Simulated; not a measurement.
# BY3La, r2SCAN0: a self-consistent calculation at fixed positions

Program: an electronic-structure code (development build), plane waves with its own PAW datasets. The cell is a known structure type with other elements put in, at an estimated volume. It was generated, and needn't be a real material.

## Input

Lengths are in Å, energies in eV and positions fractional. Keys for the starting density, mixing and convergence are left out.

```yaml
crystal:
  lattice:
    - [4.77724, 0.0, 0.0]
    - [0.0, 4.77724, 0.0]
    - [0.0, 0.0, 4.77724]
  atoms:
    - { symbol: B, position: [0.5, 0.5, 0.5] }
    - { symbol: "Y", position: [0.0, 0.5, 0.5] }
    - { symbol: "Y", position: [0.5, 0.0, 0.5] }
    - { symbol: "Y", position: [0.5, 0.5, 0.0] }
    - { symbol: La, position: [0.0, 0.0, 0.0] }
kpoints:
  mp_grid: { grid: [2, 2, 2], shift: [0, 0, 0] }
magnetization:
  spin_polarized: false
scf:
  occupations: { method: fermi_dirac, width: 0.0181 }
hamiltonian:
  pseudopotentials: { kind: paw }
  xc: r2scan0
basis:
  ecutwfc: 500
```

## Result

The hybrid ran on the mesh above. Its free energy and density were then corrected to a 4×4×4 mesh, by adding the change that an r2SCAN run showed between the two meshes.

- Free energy: -17996.4722 eV per cell, -3599.2944 eV per atom (its zero depends on the PAW datasets)
- Valence electrons: 47
- k-points at the start of the run: 4
- Spin: not polarised

Electrons near each atom are the smooth valence density's integral over a sphere (radii in Å: B 1.15, Y 1.40, La 1.40). The spheres may overlap, only waves up to 11 Å⁻¹ are summed, and the values aren't ionic charges.

| Atom | Electrons |
|---|---|
| B 1 | 3.02 |
| Y 2 | 9.17 |
| Y 3 | 9.17 |
| Y 4 | 9.17 |
| La 5 | 8.41 |

Long-wave Fourier components of the smooth valence density, as its integral over the cell times exp(-iG·r), in electrons:

| h k l | d, Å | Re | Im |
|---|---|---|---|
| 0 0 1 | 4.777 | -3.20 | 0.00 |
| 0 1 0 | 4.777 | -3.20 | 0.00 |
| 1 0 0 | 4.777 | -3.20 | 0.00 |
| 0 1 1 | 3.378 | 0.59 | 0.00 |
| 0 1 -1 | 3.378 | 0.59 | 0.00 |
| 1 0 1 | 3.378 | 0.59 | 0.00 |
| 1 0 -1 | 3.378 | 0.59 | 0.00 |
| 1 1 0 | 3.378 | 0.59 | 0.00 |
| 1 -1 0 | 3.378 | 0.59 | 0.00 |
| 1 1 1 | 2.758 | 16.2 | 0.00 |
| 1 1 -1 | 2.758 | 16.2 | 0.00 |
| 1 -1 1 | 2.758 | 16.2 | 0.00 |
| 1 -1 -1 | 2.758 | 16.2 | 0.00 |
| 0 0 2 | 2.389 | 15.1 | 0.00 |

This state isn't known to be the ground state.
